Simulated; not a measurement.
# Lu4Tl2, PBE: a self-consistent calculation at fixed positions

Program: an electronic-structure code (development build), plane waves with its own PAW datasets. The cell is a known structure type with other elements put in, at an estimated volume. It was generated, and needn't be a real material.

## Input

Lengths are in Å, energies in eV and positions fractional. Keys for the starting density, mixing and convergence are left out.

```yaml
crystal:
  lattice:
    - [5.173039, 0.0, 0.0]
    - [-2.58652, 4.479985, 0.0]
    - [0.0, 0.0, 6.428191]
  atoms:
    - { symbol: Lu, position: [0.3333, 0.6667, 0.75] }
    - { symbol: Lu, position: [0.6666, 0.3333, 0.25] }
    - { symbol: Tl, position: [0.3333, 0.6667, 0.25] }
    - { symbol: Tl, position: [0.6666, 0.3333, 0.75] }
    - { symbol: Lu, position: [0.0, 0.0, 0.0] }
    - { symbol: Lu, position: [0.0, 0.0, 0.5] }
kpoints:
  mp_grid: { grid: [4, 4, 3], shift: [0.0, 0.0, 0.5] }
magnetization:
  spin_polarized: false
scf:
  occupations: { method: fermi_dirac }
  lower_state_search: "off"
hamiltonian:
  pseudopotentials: { kind: paw }
  xc: pbe
basis:
  ecutwfc: 420
```

## Result

- Free energy: -81819.1686 eV per cell, -13636.5281 eV per atom (its zero depends on the PAW datasets)
- Energy extrapolated to zero smearing: -81819.0671 eV per cell
- Valence electrons: 126
- k-points at the start of the run: 14
- Spin: not polarised

Electrons near each atom are the smooth valence density's integral over a sphere (radii in Å: Lu 1.40, Tl 1.40). The spheres may overlap, only waves up to 11 Å⁻¹ are summed, and the values aren't ionic charges.

| Atom | Electrons |
|---|---|
| Lu 1 | 22.90 |
| Lu 2 | 22.90 |
| Tl 3 | 11.51 |
| Tl 4 | 11.51 |
| Lu 5 | 22.88 |
| Lu 6 | 22.88 |

Long-wave Fourier components of the smooth valence density, as its integral over the cell times exp(-iG·r), in electrons:

| h k l | d, Å | Re | Im |
|---|---|---|---|
| 0 1 0 | 4.480 | 11.0 | 0.00 |
| 1 -1 0 | 4.480 | 11.0 | -0.01 |
| 1 0 0 | 4.480 | 11.0 | -0.01 |
| 0 1 1 | 3.675 | -18.4 | 0.00 |
| 0 1 -1 | 3.675 | 18.4 | 0.00 |
| 1 -1 1 | 3.675 | -18.4 | -0.01 |
| 1 -1 -1 | 3.675 | 18.4 | 0.01 |
| 1 0 1 | 3.675 | 18.4 | 0.01 |
| 1 0 -1 | 3.675 | -18.4 | -0.01 |
| 0 0 2 | 3.214 | -15.0 | 0.00 |
| 0 1 2 | 2.611 | 52.8 | 0.00 |
| 0 1 -2 | 2.611 | 52.8 | 0.00 |
| 1 0 2 | 2.611 | 52.8 | 0.01 |
| 1 0 -2 | 2.611 | 52.8 | 0.01 |

This state isn't known to be the ground state.
